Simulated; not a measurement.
# Tl2F2In2Sb2, r2SCAN: a self-consistent calculation at fixed positions

Program: an electronic-structure code (development build), plane waves with its own PAW datasets. The cell is disordered. It was generated, and needn't be a real material.

## Input

Lengths are in Å, energies in eV and positions fractional. Keys for the starting density, mixing and convergence are left out.

```yaml
crystal:
  lattice:
    - [5.803877, 1.298759, 0.041854]
    - [-0.735622, 5.310339, 0.477499]
    - [-0.466139, 0.717523, 7.136822]
  atoms:
    - { symbol: Tl, position: [0.858091, 0.834964, 0.963352] }
    - { symbol: Tl, position: [0.627463, 0.570839, 0.363327] }
    - { symbol: F, position: [0.312675, 0.82008, 0.93782] }
    - { symbol: F, position: [0.150252, 0.18903, 0.875005] }
    - { symbol: In, position: [0.153612, 0.341651, 0.239055] }
    - { symbol: In, position: [0.478076, 0.022312, 0.603319] }
    - { symbol: Sb, position: [0.096596, 0.614537, 0.610285] }
    - { symbol: Sb, position: [0.541214, 0.376535, 0.922012] }
kpoints:
  mp_grid: { grid: [3, 4, 3], shift: [0.5, 0.0, 0.0] }
magnetization:
  spin_polarized: false
scf:
  occupations: { method: fermi_dirac, width: 0.0295 }
  lower_state_search: "off"
hamiltonian:
  pseudopotentials: { kind: paw }
  xc: r2scan
basis:
  ecutwfc: 500
```

## Result

- Free energy: -48755.7265 eV per cell, -6094.4658 eV per atom (its zero depends on the PAW datasets)
- Energy extrapolated to zero smearing: -48755.7192 eV per cell
- Valence electrons: 96
- k-points at the start of the run: 19
- Spin: not polarised

Electrons near each atom are the smooth valence density's integral over a sphere (radii in Å: Tl 1.40, F 0.96, In 1.40, Sb 1.40). The spheres may overlap, only waves up to 11 Å⁻¹ are summed, and the values aren't ionic charges.

| Atom | Electrons |
|---|---|
| Tl 1 | 11.18 |
| Tl 2 | 11.21 |
| F 3 | 6.64 |
| F 4 | 6.64 |
| In 5 | 11.25 |
| In 6 | 11.25 |
| Sb 7 | 12.86 |
| Sb 8 | 12.81 |

Long-wave Fourier components of the smooth valence density, as its integral over the cell times exp(-iG·r), in electrons:

| h k l | d, Å | Re | Im |
|---|---|---|---|
| 0 0 1 | 7.040 | 7.81 | 11.7 |
| 1 0 0 | 5.919 | -5.82 | -9.98 |
| 0 1 0 | 5.256 | -12.0 | 2.36 |
| 0 1 1 | 4.682 | 0.61 | 6.43 |
| 1 0 -1 | 4.651 | -3.18 | 4.52 |
| 1 0 1 | 4.419 | 6.45 | -0.74 |
| 1 1 0 | 4.122 | -11.3 | 5.75 |
| 0 1 -1 | 3.860 | 10.2 | -16.7 |
| 1 -1 0 | 3.764 | 5.85 | -7.30 |
| 1 1 1 | 3.759 | 1.55 | 4.59 |
| 1 -1 -1 | 3.591 | 9.11 | 11.5 |
| 0 0 2 | 3.520 | 11.5 | 10.6 |
| 1 1 -1 | 3.384 | 22.9 | -1.34 |
| 0 1 2 | 3.238 | 12.7 | 6.06 |

This state isn't known to be the ground state.
